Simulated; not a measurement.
# O2I2Se, PBEsol: a self-consistent calculation at fixed positions

Program: an electronic-structure code (development build), plane waves with its own PAW datasets. The cell is a known structure type with other elements put in, at an estimated volume. It was generated, and needn't be a real material.

## Input

Lengths are in Å, energies in eV and positions fractional. Keys for the starting density, mixing and convergence are left out.

```yaml
crystal:
  lattice:
    - [1.988878, 3.444834, 0.0]
    - [-1.988878, 3.444834, 0.0]
    - [0.0, -2.296556, 9.478039]
  atoms:
    - { symbol: O, position: [0.3942, 0.3942, 0.1826] }
    - { symbol: O, position: [0.6058, 0.6058, 0.8174] }
    - { symbol: I, position: [0.7854, 0.7854, 0.3562] }
    - { symbol: I, position: [0.2146, 0.2146, 0.6438] }
    - { symbol: Se, position: [0.0, 0.0, 0.0] }
kpoints:
  mp_grid: { grid: [5, 5, 2], shift: [0.0, 0.0, 0.0] }
magnetization:
  spin_polarized: false
scf:
  occupations: { method: gaussian, width: 0.0418 }
  lower_state_search: "off"
hamiltonian:
  pseudopotentials: { kind: paw }
  xc: pbesol
basis:
  ecutwfc: 420
```

## Result

- Free energy: -21399.8305 eV per cell, -4279.9661 eV per atom (its zero depends on the PAW datasets)
- Energy extrapolated to zero smearing: -21399.8273 eV per cell
- Valence electrons: 62
- k-points at the start of the run: 18
- Spin: not polarised

Electrons near each atom are the smooth valence density's integral over a sphere (radii in Å: O 0.95, I 1.40, Se 1.40). The spheres may overlap, only waves up to 11 Å⁻¹ are summed, and the values aren't ionic charges.

| Atom | Electrons |
|---|---|
| O 1 | 5.17 |
| O 2 | 5.17 |
| I 3 | 14.78 |
| I 4 | 14.78 |
| Se 5 | 14.23 |

Long-wave Fourier components of the smooth valence density, as its integral over the cell times exp(-iG·r), in electrons:

| h k l | d, Å | Re | Im |
|---|---|---|---|
| 0 0 1 | 9.478 | 0.30 | 0.00 |
| 0 0 2 | 4.739 | 0.05 | 0.00 |
| 0 1 0 | 3.420 | 9.05 | 0.00 |
| 1 0 0 | 3.420 | 9.05 | 0.00 |
| 1 1 -1 | 3.420 | 9.04 | 0.00 |
| 1 1 0 | 3.348 | -6.08 | 0.00 |
| 0 1 -1 | 3.348 | -6.08 | 0.00 |
| 1 0 -1 | 3.348 | -6.08 | 0.00 |
| 0 0 3 | 3.159 | 21.5 | 0.00 |
| 0 1 1 | 3.100 | 16.0 | 0.00 |
| 1 0 1 | 3.100 | 16.0 | 0.00 |
| 1 1 -2 | 3.100 | 16.0 | 0.00 |
| 1 1 1 | 2.946 | 36.6 | 0.00 |
| 0 1 -2 | 2.946 | 36.6 | 0.00 |

This state isn't known to be the ground state.
